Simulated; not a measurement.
# Ag3Bi2S6, PBE: a self-consistent calculation at fixed positions

Program: an electronic-structure code (development build), plane waves with its own PAW datasets. The cell is a crystal's, with a point defect. It was generated, and needn't be a real material.

## Input

Lengths are in Å, energies in eV and positions fractional. Keys for the starting density, mixing and convergence are left out.

```yaml
crystal:
  lattice:
    - [2.092665, 3.507793, -0.005642]
    - [-2.084307, 3.502968, 0.013049]
    - [-0.08753, 0.020027, 18.886668]
  atoms:
    - { symbol: Ag, position: [0.999563, 0.965127, 0.004368] }
    - { symbol: Ag, position: [0.337176, 0.345137, 0.655728] }
    - { symbol: Ag, position: [0.659478, 0.690351, 0.327168] }
    - { symbol: Bi, position: [0.399346, 0.324379, 0.16313] }
    - { symbol: Bi, position: [0.669909, 0.659717, 0.842245] }
    - { symbol: S, position: [0.977779, 0.01146, 0.24304] }
    - { symbol: S, position: [0.980033, 0.978363, 0.737764] }
    - { symbol: S, position: [0.336366, 0.344547, 0.927303] }
    - { symbol: S, position: [0.65087, 0.674179, 0.085178] }
    - { symbol: S, position: [0.351709, 0.342495, 0.405652] }
    - { symbol: S, position: [0.662351, 0.671782, 0.594925] }
kpoints:
  mp_grid: { grid: [5, 5, 1], shift: [0.5, 0.0, 0.0] }
magnetization:
  spin_polarized: false
scf:
  occupations: { method: methfessel_paxton, width: 0.0216 }
  lower_state_search: "off"
hamiltonian:
  pseudopotentials: { kind: paw }
  xc: pbe
basis:
  ecutwfc: 420
```

## Result

- Free energy: -52975.5477 eV per cell, -4815.9589 eV per atom (its zero depends on the PAW datasets)
- Energy extrapolated to zero smearing: -52975.5480 eV per cell
- Valence electrons: 123
- k-points at the start of the run: 13
- Spin: not polarised

Electrons near each atom are the smooth valence density's integral over a sphere (radii in Å: Ag 1.40, Bi 1.40, S 1.32). The spheres may overlap, only waves up to 11 Å⁻¹ are summed, and the values aren't ionic charges.

| Atom | Electrons |
|---|---|
| Ag 1 | 17.90 |
| Ag 2 | 17.87 |
| Ag 3 | 17.81 |
| Bi 4 | 12.72 |
| Bi 5 | 12.56 |
| S 6 | 5.26 |
| S 7 | 5.09 |
| S 8 | 5.23 |
| S 9 | 5.31 |
| S 10 | 4.89 |
| S 11 | 4.99 |

Long-wave Fourier components of the smooth valence density, as its integral over the cell times exp(-iG·r), in electrons:

| h k l | d, Å | Re | Im |
|---|---|---|---|
| 0 0 1 | 18.886 | 15.5 | -2.21 |
| 0 0 2 | 9.443 | -11.6 | -4.24 |
| 0 0 3 | 6.295 | 29.3 | 5.24 |
| 0 0 4 | 4.721 | -16.3 | -1.88 |
| 0 0 5 | 3.777 | 9.20 | -4.88 |
| 1 0 0 | 3.592 | -13.4 | 3.44 |
| 0 1 0 | 3.585 | -8.53 | 4.67 |
| 1 0 -1 | 3.533 | 6.37 | -0.79 |
| 0 1 1 | 3.527 | 21.9 | 0.43 |
| 1 0 1 | 3.524 | 23.7 | 5.48 |
| 0 1 -1 | 3.516 | 8.59 | 6.22 |
| 1 1 0 | 3.505 | -5.32 | 6.78 |
| 1 1 1 | 3.448 | 10.7 | 0.92 |
| 1 1 -1 | 3.445 | 23.2 | 1.91 |

This state isn't known to be the ground state.
